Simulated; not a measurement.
# SrAuSi3, a composed functional: a self-consistent calculation at fixed positions

Program: an electronic-structure code (development build), plane waves with its own PAW datasets. The cell is a known structure type with other elements put in, then strained and with its atoms displaced. It was generated, and needn't be a real material.

## Input

Lengths are in Å, energies in eV and positions fractional. Keys for the starting density, mixing and convergence are left out.

```yaml
crystal:
  lattice:
    - [-0.01387, 4.425603, -0.000928]
    - [4.36136, -0.01387, 0.029593]
    - [2.140848, 2.206898, -4.843194]
  atoms:
    - { symbol: Sr, position: [0.013248, 0.002188, 0.006205] }
    - { symbol: Au, position: [0.384109, 0.359285, 0.250333] }
    - { symbol: Si, position: [0.588402, 0.603993, 0.819183] }
    - { symbol: Si, position: [0.212108, 0.773809, 0.494564] }
    - { symbol: Si, position: [0.711834, 0.249165, 0.506717] }
kpoints:
  mp_grid: { grid: [3, 3, 2], shift: [0, 0, 0] }
magnetization:
  spin_polarized: false
scf:
  occupations: { method: fermi_dirac }
hamiltonian:
  pseudopotentials: { kind: paw }
  xc:
    exchange: pbe
    correlation: pbe
    exx: { coeff: 0.164, omega: 0.189 }
basis:
  ecutwfc: 420
```

## Result

The hybrid ran on the mesh above. Its free energy and density were then corrected to a 5×5×4 mesh, by adding the change that a PBE run showed between the two meshes.

- Free energy: -18605.8742 eV per cell, -3721.1748 eV per atom (its zero depends on the PAW datasets)
- Valence electrons: 41
- k-points at the start of the run: 10
- Spin: not polarised

Electrons near each atom are the smooth valence density's integral over a sphere (radii in Å: Sr 1.40, Au 1.40, Si 1.40). The spheres may overlap, only waves up to 11 Å⁻¹ are summed, and the values aren't ionic charges.

| Atom | Electrons |
|---|---|
| Sr 1 | 8.13 |
| Au 2 | 18.44 |
| Si 3 | 3.86 |
| Si 4 | 3.39 |
| Si 5 | 3.36 |

Long-wave Fourier components of the smooth valence density, as its integral over the cell times exp(-iG·r), in electrons:

| h k l | d, Å | Re | Im |
|---|---|---|---|
| 0 0 1 | 4.857 | 3.20 | -13.6 |
| 1 0 1 | 4.028 | -5.19 | 8.82 |
| 1 0 0 | 4.027 | -6.24 | -9.02 |
| 0 1 0 | 3.999 | -4.19 | -9.94 |
| 0 1 1 | 3.958 | -6.78 | 7.79 |
| 1 -1 0 | 3.116 | 15.6 | -2.86 |
| 1 1 1 | 3.096 | 15.5 | -0.66 |
| 1 -1 1 | 2.635 | 3.69 | -9.54 |
| 1 1 0 | 2.622 | 4.91 | 9.46 |
| 0 1 -1 | 2.617 | 11.7 | -5.72 |
| 1 0 2 | 2.614 | 11.6 | 5.54 |
| 1 0 -1 | 2.613 | 10.7 | -7.11 |
| 1 -1 -1 | 2.611 | 6.90 | 9.79 |
| 1 1 2 | 2.600 | 5.64 | -10.0 |

This state isn't known to be the ground state.
